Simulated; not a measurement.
# SF6, r2SCAN: a self-consistent calculation at fixed positions

Program: an electronic-structure code (development build), plane waves with its own PAW datasets. The system is an isolated atom, molecule or cluster in a periodic box.

## Input

Lengths are in Å, energies in eV and positions fractional. Keys for the starting density, mixing and convergence are left out.

```yaml
crystal:
  lattice:
    - [11.441343, 0.0, 0.0]
    - [0.0, 12.211803, 0.0]
    - [0.0, 0.0, 11.480406]
  atoms:
    - { symbol: S, position: [0.499661604, 0.501310783, 0.499412122] }
    - { symbol: F, position: [0.397885027, 0.513248261, 0.593200532] }
    - { symbol: F, position: [0.521095062, 0.6272181, 0.496756916] }
    - { symbol: F, position: [0.602114973, 0.4867088, 0.418007877] }
    - { symbol: F, position: [0.497320099, 0.3727819, 0.502533602] }
    - { symbol: F, position: [0.411098663, 0.506650286, 0.396531194] }
    - { symbol: F, position: [0.597546125, 0.49345545, 0.603468806] }
kpoints:
  mp_grid: { grid: [1, 1, 1], shift: [0.0, 0.0, 0.0] }
magnetization:
  spin_polarized: false
scf:
  occupations: { method: cold, width: 0.015 }
  lower_state_search: "off"
hamiltonian:
  pseudopotentials: { kind: paw }
  xc: r2scan
basis:
  ecutwfc: 500
```

## Result

- Free energy: -5759.8412 eV per cell, -822.8345 eV per atom (its zero depends on the PAW datasets)
- Energy extrapolated to zero smearing: -5759.8412 eV per cell
- Valence electrons: 48
- k-points at the start of the run: 1
- Spin: not polarised

Electrons near each atom are the smooth valence density's integral over a sphere (radii in Å: S 1.32, F 0.96). The spheres may overlap, only waves up to 11 Å⁻¹ are summed, and the values aren't ionic charges.

| Atom | Electrons |
|---|---|
| S 1 | 10.66 |
| F 2 | 6.82 |
| F 3 | 6.87 |
| F 4 | 6.94 |
| F 5 | 6.86 |
| F 6 | 6.86 |
| F 7 | 6.81 |

Long-wave Fourier components of the smooth valence density, as its integral over the cell times exp(-iG·r), in electrons:

| h k l | d, Å | Re | Im |
|---|---|---|---|
| 0 1 0 | 12.212 | -42.7 | 0.03 |
| 0 0 1 | 11.480 | -41.9 | 0.42 |
| 1 0 0 | 11.441 | -41.6 | 1.15 |
| 0 1 1 | 8.364 | 36.7 | -0.42 |
| 0 1 -1 | 8.364 | 36.8 | 0.41 |
| 1 1 0 | 8.349 | 36.8 | -0.89 |
| 1 -1 0 | 8.349 | 36.3 | -0.90 |
| 1 0 1 | 8.104 | 36.4 | -1.40 |
| 1 0 -1 | 8.104 | 36.9 | -1.01 |
| 1 1 1 | 6.752 | -31.5 | 1.16 |
| 1 1 -1 | 6.752 | -32.2 | 0.69 |
| 1 -1 1 | 6.752 | -31.4 | 1.14 |
| 1 -1 -1 | 6.752 | -32.0 | 0.81 |
| 0 2 0 | 6.106 | 30.2 | -0.06 |

This state isn't known to be the ground state.
